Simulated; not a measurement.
# Ni4, r2SCAN: a self-consistent calculation at fixed positions

Program: an electronic-structure code (development build), plane waves with its own PAW datasets. The cell is a known structure type with other elements put in, at an estimated volume. It was generated, and needn't be a real material.

## Input

Lengths are in Å, energies in eV and positions fractional. Keys for the starting density, mixing and convergence are left out.

```yaml
crystal:
  lattice:
    - [1.261816, 2.185528, 0.0]
    - [-2.523632, 4.371056, 0.0]
    - [0.0, 0.0, 3.993622]
  atoms:
    - { symbol: Ni, position: [0.33333, 0.16667, 0.25], spin: 2.0 }
    - { symbol: Ni, position: [0.33333, 0.66667, 0.25], spin: 2.0 }
    - { symbol: Ni, position: [0.66666, 0.333335, 0.75], spin: 2.0 }
    - { symbol: Ni, position: [0.66666, 0.833335, 0.75], spin: 2.0 }
kpoints:
  mp_grid: { grid: [8, 4, 5], shift: [0.0, 0.5, 0.0] }
magnetization:
  spin_polarized: true
scf:
  occupations: { method: fermi_dirac }
hamiltonian:
  pseudopotentials: { kind: paw }
  xc: r2scan
basis:
  ecutwfc: 500
```

## Result

- Free energy: -23380.9918 eV per cell, -5845.2480 eV per atom (its zero depends on the PAW datasets)
- Energy extrapolated to zero smearing: -23380.8709 eV per cell
- Valence electrons: 72
- k-points at the start of the run: 36
- Spin: collinear
- Total spin moment of the cell: about 3.1 μB

Electrons near each atom are the smooth valence density's integral over a sphere (radii in Å: Ni 1.38). The spheres may overlap, only waves up to 11 Å⁻¹ are summed, and the values aren't ionic charges. The spin moments are the program's own, from other spheres that don't overlap.

| Atom | Electrons | Spin moment, μB |
|---|---|---|
| Ni 1 | 17.98 | 0.82 |
| Ni 2 | 17.98 | 0.82 |
| Ni 3 | 17.98 | 0.82 |
| Ni 4 | 17.98 | 0.82 |

Long-wave Fourier components of the smooth valence density, as its integral over the cell times exp(-iG·r), in electrons:

| h k l | d, Å | Re | Im |
|---|---|---|---|
| 0 2 0 | 2.186 | -22.4 | 0.00 |
| 1 0 0 | 2.186 | -22.4 | 0.00 |
| 1 2 0 | 2.186 | -22.4 | 0.00 |
| 0 0 2 | 1.997 | -41.7 | 0.00 |
| 0 2 1 | 1.917 | -34.9 | 0.00 |
| 0 2 -1 | 1.917 | 34.9 | 0.00 |
| 1 0 1 | 1.917 | -34.9 | 0.00 |
| 1 0 -1 | 1.917 | 34.9 | 0.00 |
| 1 2 1 | 1.917 | 34.9 | 0.00 |
| 1 2 -1 | 1.917 | -34.9 | 0.00 |
| 0 2 2 | 1.474 | 15.4 | 0.00 |
| 0 2 -2 | 1.474 | 15.4 | 0.00 |
| 1 0 2 | 1.474 | 15.4 | 0.00 |
| 1 0 -2 | 1.474 | 15.4 | 0.00 |

This state isn't known to be the ground state.
